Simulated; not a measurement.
# YbF2, HSE06: a self-consistent calculation at fixed positions

Program: an electronic-structure code (development build), plane waves with its own PAW datasets. The cell is a known structure type with other elements put in, at an estimated volume. It was generated, and needn't be a real material.

## Input

Lengths are in Å, energies in eV and positions fractional. Keys for the starting density, mixing and convergence are left out.

```yaml
crystal:
  lattice:
    - [0.0, 2.68846468, 2.68846468]
    - [2.68846468, 0.0, 2.68846468]
    - [2.68846468, 2.68846468, 0.0]
  atoms:
    - { symbol: Yb, position: [0.0, 0.0, 0.0], spin: 1.0 }
    - { symbol: F, position: [0.25, 0.25, 0.25] }
    - { symbol: F, position: [0.75, 0.75, 0.75] }
kpoints:
  mp_grid: { grid: [4, 4, 4], shift: [0, 0, 0] }
magnetization:
  spin_polarized: true
scf:
  occupations: { method: fermi_dirac, width: 0.1185 }
hamiltonian:
  pseudopotentials: { kind: paw }
  xc: hse06
basis:
  ecutwfc: 420
```

## Result

The hybrid ran on the mesh above. Its free energy and density were then corrected to a 6×6×6 mesh, by adding the change that a PBE run showed between the two meshes.

- Free energy: -15415.8711 eV per cell, -5138.6237 eV per atom (its zero depends on the PAW datasets)
- Valence electrons: 38
- k-points at the start of the run: 8
- Spin: collinear, with every site's spin moment under 0.01 μB

Electrons near each atom are the smooth valence density's integral over a sphere (radii in Å: Yb 1.40, F 0.96). The spheres may overlap, only waves up to 11 Å⁻¹ are summed, and the values aren't ionic charges.

| Atom | Electrons |
|---|---|
| Yb 1 | 22.30 |
| F 2 | 6.81 |
| F 3 | 6.81 |

Long-wave Fourier components of the smooth valence density, as its integral over the cell times exp(-iG·r), in electrons:

| h k l | d, Å | Re | Im |
|---|---|---|---|
| 0 0 1 | 3.104 | 17.0 | 0.00 |
| 0 1 0 | 3.104 | 17.0 | 0.00 |
| 1 0 0 | 3.104 | 17.0 | 0.00 |
| 1 1 1 | 3.104 | 17.0 | 0.00 |
| 0 1 1 | 2.688 | 5.13 | 0.00 |
| 1 0 1 | 2.688 | 5.13 | 0.00 |
| 1 1 0 | 2.688 | 5.13 | 0.00 |
| 0 1 -1 | 1.901 | 19.0 | 0.00 |
| 1 0 -1 | 1.901 | 19.0 | 0.00 |
| 1 1 2 | 1.901 | 19.0 | 0.00 |
| 1 2 1 | 1.901 | 19.0 | 0.00 |
| 1 -1 0 | 1.901 | 19.0 | 0.00 |
| 2 1 1 | 1.901 | 19.0 | 0.00 |
| 0 1 2 | 1.621 | 9.18 | 0.00 |

This state isn't known to be the ground state.
